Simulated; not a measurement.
# Mg2B2Tm, r2SCAN: a self-consistent calculation at fixed positions

Program: an electronic-structure code (development build), plane waves with its own PAW datasets. The cell is a known structure type with other elements put in, then strained and with its atoms displaced. It was generated, and needn't be a real material.

## Input

Lengths are in Å, energies in eV and positions fractional. Keys for the starting density, mixing and convergence are left out.

```yaml
crystal:
  lattice:
    - [-0.004486, 3.664234, -0.02089]
    - [3.663963, -0.004486, 0.016085]
    - [1.808315, 1.857698, -4.904661]
  atoms:
    - { symbol: Mg, position: [0.73497, 0.224767, 0.500251] }
    - { symbol: Mg, position: [0.253727, 0.746681, 0.498661] }
    - { symbol: B, position: [0.336361, 0.404732, 0.258694] }
    - { symbol: B, position: [0.60477, 0.650308, 0.755856] }
    - { symbol: Tm, position: [0.975778, 0.022124, 0.996243] }
kpoints:
  mp_grid: { grid: [5, 5, 4], shift: [0.5, 0.5, 0.5] }
magnetization:
  spin_polarized: false
scf:
  occupations: { method: fermi_dirac }
  lower_state_search: standard
hamiltonian:
  pseudopotentials: { kind: paw }
  xc: r2scan
basis:
  ecutwfc: 500
```

## Result

- Free energy: -17085.0044 eV per cell, -3417.0009 eV per atom (its zero depends on the PAW datasets)
- Energy extrapolated to zero smearing: -17084.8519 eV per cell
- Valence electrons: 49
- k-points at the start of the run: 50
- Spin: not polarised

Electrons near each atom are the smooth valence density's integral over a sphere (radii in Å: Mg 1.40, B 1.15, Tm 1.40). The spheres may overlap, only waves up to 11 Å⁻¹ are summed, and the values aren't ionic charges.

| Atom | Electrons |
|---|---|
| Mg 1 | 9.90 |
| Mg 2 | 9.90 |
| B 3 | 2.78 |
| B 4 | 2.74 |
| Tm 5 | 20.96 |

Long-wave Fourier components of the smooth valence density, as its integral over the cell times exp(-iG·r), in electrons:

| h k l | d, Å | Re | Im |
|---|---|---|---|
| 0 0 1 | 4.902 | 2.28 | 0.40 |
| 1 0 1 | 3.445 | 14.9 | 2.64 |
| 0 1 0 | 3.442 | 15.4 | -1.81 |
| 0 1 1 | 3.422 | 13.5 | -1.48 |
| 1 0 0 | 3.420 | 13.5 | 2.09 |
| 1 -1 0 | 2.594 | 2.38 | 5.59 |
| 1 1 1 | 2.588 | 3.28 | -1.25 |
| 1 0 2 | 2.453 | 14.3 | 2.86 |
| 0 0 2 | 2.451 | 24.8 | 0.93 |
| 0 1 -1 | 2.449 | 14.1 | -2.55 |
| 0 1 2 | 2.428 | 15.8 | -1.61 |
| 1 0 -1 | 2.425 | 15.9 | 2.15 |
| 1 -1 1 | 2.306 | 25.0 | 3.44 |
| 1 1 2 | 2.290 | 25.3 | 2.42 |

This state isn't known to be the ground state.
